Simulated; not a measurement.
# Au2, PBE: a self-consistent calculation at fixed positions

Program: an electronic-structure code (development build), plane waves with its own PAW datasets. The system is an isolated atom, molecule or cluster in a periodic box.

## Input

Lengths are in Å, energies in eV and positions fractional. Keys for the starting density, mixing and convergence are left out.

```yaml
crystal:
  lattice:
    - [11.47067, 0.0, 0.0]
    - [0.0, 12.177451, 0.0]
    - [0.0, 0.0, 9.51158]
  atoms:
    - { symbol: Au, position: [0.022313, 0.123534, 0.796336] }
    - { symbol: Au, position: [0.941003, 0.924528, 0.86225] }
kpoints:
  mp_grid: { grid: [1, 1, 1], shift: [0.0, 0.0, 0.0] }
magnetization:
  spin_polarized: false
scf:
  occupations: { method: cold, width: 0.0529 }
  lower_state_search: "off"
hamiltonian:
  pseudopotentials: { kind: paw }
  xc: pbe
basis:
  ecutwfc: 420
```

## Result

- Free energy: -26294.8000 eV per cell, -13147.4000 eV per atom (its zero depends on the PAW datasets)
- Energy extrapolated to zero smearing: -26294.8000 eV per cell
- Valence electrons: 38
- k-points at the start of the run: 1
- Spin: not polarised

Electrons near each atom are the smooth valence density's integral over a sphere (radii in Å: Au 1.40). The spheres may overlap, only waves up to 11 Å⁻¹ are summed, and the values aren't ionic charges.

| Atom | Electrons |
|---|---|
| Au 1 | 17.61 |
| Au 2 | 17.61 |

Long-wave Fourier components of the smooth valence density, as its integral over the cell times exp(-iG·r), in electrons:

| h k l | d, Å | Re | Im |
|---|---|---|---|
| 0 1 0 | 12.178 | 29.6 | -4.51 |
| 1 0 0 | 11.471 | 35.2 | 4.07 |
| 0 0 1 | 9.512 | 16.8 | 31.0 |
| 1 1 0 | 8.350 | 22.8 | -0.81 |
| 1 -1 0 | 8.350 | 31.9 | 8.70 |
| 0 1 1 | 7.496 | 19.3 | 25.4 |
| 0 1 -1 | 7.496 | 8.05 | -22.3 |
| 1 0 1 | 7.322 | 13.0 | 32.2 |
| 1 0 -1 | 7.322 | 17.9 | -25.5 |
| 1 1 1 | 6.275 | 13.4 | 22.7 |
| 1 1 -1 | 6.275 | 7.09 | -14.2 |
| 1 -1 1 | 6.275 | 6.50 | 27.5 |
| 1 -1 -1 | 6.275 | 23.0 | -24.0 |
| 0 2 0 | 6.089 | 10.3 | -3.22 |

This state isn't known to be the ground state.
